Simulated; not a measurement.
# Rb2Br6W, r2SCAN: a self-consistent calculation at fixed positions

Program: an electronic-structure code (development build), plane waves with its own PAW datasets. The cell is strained, with displaced atoms. It was generated, and needn't be a real material.

## Input

Lengths are in Å, energies in eV and positions fractional. Keys for the starting density, mixing and convergence are left out.

```yaml
crystal:
  lattice:
    - [0.118368, 5.11102, 5.153205]
    - [5.154191, 0.102138, 5.169435]
    - [5.214467, 5.187526, 0.041863]
  atoms:
    - { symbol: Rb, position: [0.244346, 0.257394, 0.235945] }
    - { symbol: Rb, position: [0.740756, 0.777397, 0.742288] }
    - { symbol: Br, position: [0.731009, 0.25737, 0.232138] }
    - { symbol: Br, position: [0.247325, 0.753708, 0.216173] }
    - { symbol: Br, position: [0.231034, 0.786715, 0.721858] }
    - { symbol: Br, position: [0.750009, 0.299891, 0.715943] }
    - { symbol: Br, position: [0.271298, 0.189301, 0.759081] }
    - { symbol: Br, position: [0.739006, 0.745055, 0.254256] }
    - { symbol: W, position: [0.026772, 0.988655, 0.99681] }
kpoints:
  mp_grid: { grid: [3, 3, 3], shift: [0.0, 0.5, 0.5] }
magnetization:
  spin_polarized: false
scf:
  occupations: { method: fermi_dirac }
  lower_state_search: "off"
hamiltonian:
  pseudopotentials: { kind: paw }
  xc: r2scan
basis:
  ecutwfc: 500
```

## Result

- Free energy: -33719.7363 eV per cell, -3746.6374 eV per atom (its zero depends on the PAW datasets)
- Energy extrapolated to zero smearing: -33719.5993 eV per cell
- Valence electrons: 74
- k-points at the start of the run: 14
- Spin: not polarised

Electrons near each atom are the smooth valence density's integral over a sphere (radii in Å: Rb 1.40, Br 1.40, W 1.40). The spheres may overlap, only waves up to 11 Å⁻¹ are summed, and the values aren't ionic charges.

| Atom | Electrons |
|---|---|
| Rb 1 | 7.45 |
| Rb 2 | 7.46 |
| Br 3 | 6.13 |
| Br 4 | 6.34 |
| Br 5 | 6.18 |
| Br 6 | 6.10 |
| Br 7 | 6.33 |
| Br 8 | 6.12 |
| W 9 | 12.53 |

Long-wave Fourier components of the smooth valence density, as its integral over the cell times exp(-iG·r), in electrons:

| h k l | d, Å | Re | Im |
|---|---|---|---|
| 1 1 1 | 6.014 | 13.6 | -0.39 |
| 0 0 1 | 5.949 | 11.6 | 0.25 |
| 0 1 0 | 5.856 | 13.6 | 1.16 |
| 1 0 0 | 5.831 | 10.1 | -1.61 |
| 1 1 0 | 5.140 | 7.93 | -3.89 |
| 0 1 1 | 5.123 | 7.75 | 3.59 |
| 1 0 1 | 5.096 | 7.88 | -3.47 |
| 1 1 2 | 3.677 | 11.8 | -3.20 |
| 1 2 1 | 3.649 | 11.4 | -4.37 |
| 2 1 1 | 3.627 | 10.8 | -1.03 |
| 0 1 -1 | 3.610 | 11.6 | -2.41 |
| 1 0 -1 | 3.608 | 10.8 | -3.29 |
| 1 -1 0 | 3.551 | 10.6 | -5.44 |
| 1 2 2 | 3.130 | 11.3 | 0.49 |

This state isn't known to be the ground state.
